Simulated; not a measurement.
# YbCo2Ge2, PBE0: a self-consistent calculation at fixed positions

Program: an electronic-structure code (development build), plane waves with its own PAW datasets. The cell is a known structure type with other elements put in, then strained and with its atoms displaced. It was generated, and needn't be a real material.

## Input

Lengths are in Å, energies in eV and positions fractional. Keys for the starting density, mixing and convergence are left out.

```yaml
crystal:
  lattice:
    - [0.110669, 3.994139, 0.121993]
    - [4.066513, 0.110669, -0.042105]
    - [2.137784, 1.909875, -4.525526]
  atoms:
    - { symbol: Yb, position: [0.991973, 0.994641, 0.006879] }
    - { symbol: Co, position: [0.733211, 0.220809, 0.518305] }
    - { symbol: Co, position: [0.250276, 0.729832, 0.51108] }
    - { symbol: Ge, position: [0.367905, 0.369635, 0.254706] }
    - { symbol: Ge, position: [0.613312, 0.630083, 0.758817] }
kpoints:
  mp_grid: { grid: [3, 3, 2], shift: [0, 0, 0] }
magnetization:
  spin_polarized: false
scf:
  occupations: { method: fermi_dirac }
hamiltonian:
  pseudopotentials: { kind: paw }
  xc: pbe0
basis:
  ecutwfc: 420
```

## Result

The hybrid ran on the mesh above. Its free energy and density were then corrected to a 5×5×4 mesh, by adding the change that a PBE run showed between the two meshes.

- Free energy: -32632.3372 eV per cell, -6526.4674 eV per atom (its zero depends on the PAW datasets)
- Valence electrons: 86
- k-points at the start of the run: 10
- Spin: not polarised

Electrons near each atom are the smooth valence density's integral over a sphere (radii in Å: Yb 1.40, Co 1.39, Ge 1.40). The spheres may overlap, only waves up to 11 Å⁻¹ are summed, and the values aren't ionic charges.

| Atom | Electrons |
|---|---|
| Yb 1 | 22.24 |
| Co 2 | 17.08 |
| Co 3 | 17.04 |
| Ge 4 | 13.49 |
| Ge 5 | 13.63 |

Long-wave Fourier components of the smooth valence density, as its integral over the cell times exp(-iG·r), in electrons:

| h k l | d, Å | Re | Im |
|---|---|---|---|
| 0 0 1 | 4.558 | -9.31 | 1.87 |
| 0 1 1 | 3.743 | 2.38 | 0.48 |
| 1 0 0 | 3.737 | 1.48 | -0.06 |
| 0 1 0 | 3.677 | 4.46 | 0.73 |
| 1 0 1 | 3.569 | 4.02 | -0.15 |
| 1 1 1 | 2.927 | 10.5 | -1.88 |
| 1 -1 0 | 2.768 | 9.97 | 3.86 |
| 1 1 0 | 2.496 | 36.4 | 5.88 |
| 1 0 -1 | 2.493 | 28.0 | 2.82 |
| 0 1 2 | 2.461 | 25.3 | -1.72 |
| 1 1 2 | 2.431 | 37.4 | 0.46 |
| 1 -1 -1 | 2.431 | 37.6 | 0.70 |
| 0 1 -1 | 2.406 | 25.1 | 1.32 |
| 1 0 2 | 2.346 | 25.2 | -0.77 |

This state isn't known to be the ground state.
